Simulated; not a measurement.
# W, a composed functional: a self-consistent calculation at fixed positions

Program: an electronic-structure code (development build), plane waves with its own PAW datasets. The cell matches entry 9006490 of the Crystallography Open Database, at 1.041 times its volume per atom.

## Input

Lengths are in Å, energies in eV and positions fractional. Keys for the starting density, mixing and convergence are left out.

```yaml
crystal:
  lattice:
    - [-1.61006458, 1.61006458, 1.61006458]
    - [1.61006458, -1.61006458, 1.61006458]
    - [1.61006458, 1.61006458, -1.61006458]
  atoms:
    - { symbol: W, position: [0.0, 0.0, 0.0], spin: 1.0 }
kpoints:
  mp_grid: { grid: [5, 5, 5], shift: [0, 0, 0] }
magnetization:
  spin_polarized: true
scf:
  occupations: { method: fermi_dirac }
hamiltonian:
  pseudopotentials: { kind: paw }
  xc:
    exchange: pbe
    correlation: pbe
    exx: { coeff: 0.14, omega: 0.294 }
basis:
  ecutwfc: 420
```

## Result

The hybrid ran on the mesh above. Its free energy and density were then corrected to a 8×8×8 mesh, by adding the change that a PBE run showed between the two meshes.

- Free energy: -10385.3141 eV per cell, -10385.3141 eV per atom (its zero depends on the PAW datasets)
- Valence electrons: 14
- k-points at the start of the run: 10
- Spin: collinear, with every site's spin moment under 0.01 μB

Electrons near each atom are the smooth valence density's integral over a sphere (radii in Å: W 1.40). The spheres may overlap, only waves up to 11 Å⁻¹ are summed, and the values aren't ionic charges.

| Atom | Electrons |
|---|---|
| W 1 | 12.52 |

Long-wave Fourier components of the smooth valence density, as its integral over the cell times exp(-iG·r), in electrons:

| h k l | d, Å | Re | Im |
|---|---|---|---|
| 0 0 1 | 2.277 | 4.89 | 0.00 |
| 0 1 0 | 2.277 | 4.89 | 0.00 |
| 0 1 -1 | 2.277 | 4.89 | 0.00 |
| 1 0 0 | 2.277 | 4.89 | 0.00 |
| 1 0 -1 | 2.277 | 4.89 | 0.00 |
| 1 -1 0 | 2.277 | 4.89 | 0.00 |
| 1 1 -1 | 1.610 | 2.24 | 0.00 |
| 1 -1 1 | 1.610 | 2.24 | 0.00 |
| 1 -1 -1 | 1.610 | 2.24 | 0.00 |
| 0 1 1 | 1.315 | 1.10 | 0.00 |
| 0 1 -2 | 1.315 | 1.10 | 0.00 |
| 0 2 -1 | 1.315 | 1.10 | 0.00 |
| 1 0 1 | 1.315 | 1.10 | 0.00 |
| 1 0 -2 | 1.315 | 1.10 | 0.00 |

This state isn't known to be the ground state.
